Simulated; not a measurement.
# EuPd3BIr6Hf2, r2SCAN: a self-consistent calculation at fixed positions

Program: an electronic-structure code (development build), plane waves with its own PAW datasets. The cell is a stack of two films. It was generated, and needn't be a real material.

## Input

Lengths are in Å, energies in eV and positions fractional. Keys for the starting density, mixing and convergence are left out.

```yaml
crystal:
  lattice:
    - [3.924012, 0.031626, 0.006922]
    - [-0.031626, -4.130786, 0.016537]
    - [0.020766, -0.049612, 11.901077]
  atoms:
    - { symbol: Eu, position: [0.651597, 0.496, 0.092975] }
    - { symbol: Pd, position: [0.665017, 0.984566, 0.280554] }
    - { symbol: Pd, position: [0.171345, 0.003529, 0.091498] }
    - { symbol: Pd, position: [0.157631, 0.493607, 0.276705] }
    - { symbol: B, position: [0.155741, 0.000928, 0.279259] }
    - { symbol: Ir, position: [0.262566, 0.37435, 0.615197] }
    - { symbol: Ir, position: [0.254856, 0.373255, 0.917706] }
    - { symbol: Ir, position: [0.76714, 0.876835, 0.6163] }
    - { symbol: Ir, position: [0.770044, 0.865542, 0.920591] }
    - { symbol: Ir, position: [0.256804, 0.869803, 0.463548] }
    - { symbol: Ir, position: [0.260266, 0.882005, 0.765175] }
    - { symbol: Hf, position: [0.74968, 0.366075, 0.464007] }
    - { symbol: Hf, position: [0.77172, 0.368407, 0.766763] }
kpoints:
  mp_grid: { grid: [5, 4, 2], shift: [0.0, 0.0, 0.5] }
magnetization:
  spin_polarized: false
scf:
  occupations: { method: gaussian, width: 0.0158 }
  lower_state_search: standard
hamiltonian:
  pseudopotentials: { kind: paw }
  xc: r2scan
basis:
  ecutwfc: 500
```

## Result

- Free energy: -133051.6625 eV per cell, -10234.7433 eV per atom (its zero depends on the PAW datasets)
- Energy extrapolated to zero smearing: -133051.6620 eV per cell
- Valence electrons: 228
- k-points at the start of the run: 20
- Spin: not polarised

Electrons near each atom are the smooth valence density's integral over a sphere (radii in Å: Eu 1.40, Pd 1.40, B 1.15, Ir 1.40, Hf 1.40). The spheres may overlap, only waves up to 11 Å⁻¹ are summed, and the values aren't ionic charges.

| Atom | Electrons |
|---|---|
| Eu 1 | 15.07 |
| Pd 2 | 17.88 |
| Pd 3 | 17.62 |
| Pd 4 | 17.74 |
| B 5 | 3.49 |
| Ir 6 | 16.36 |
| Ir 7 | 16.25 |
| Ir 8 | 16.34 |
| Ir 9 | 16.21 |
| Ir 10 | 16.25 |
| Ir 11 | 16.29 |
| Hf 12 | 24.20 |
| Hf 13 | 24.46 |

Long-wave Fourier components of the smooth valence density, as its integral over the cell times exp(-iG·r), in electrons:

| h k l | d, Å | Re | Im |
|---|---|---|---|
| 0 0 1 | 11.901 | -10.7 | 14.2 |
| 0 0 2 | 5.950 | -4.15 | 4.41 |
| 0 1 0 | 4.130 | -6.08 | -12.3 |
| 0 0 3 | 3.967 | -8.80 | -6.61 |
| 1 0 0 | 3.924 | 4.25 | 11.6 |
| 0 1 1 | 3.912 | 10.6 | -1.44 |
| 0 1 -1 | 3.892 | -0.55 | 11.5 |
| 1 0 1 | 3.730 | -7.01 | -7.38 |
| 1 0 -1 | 3.722 | 9.49 | -10.2 |
| 0 1 2 | 3.406 | 2.56 | -4.18 |
| 0 1 -2 | 3.380 | -3.15 | 4.88 |
| 1 0 2 | 3.281 | -10.1 | 0.64 |
| 1 0 -2 | 3.270 | 4.13 | -1.38 |
| 0 0 4 | 2.975 | 17.9 | -7.83 |

This state isn't known to be the ground state.
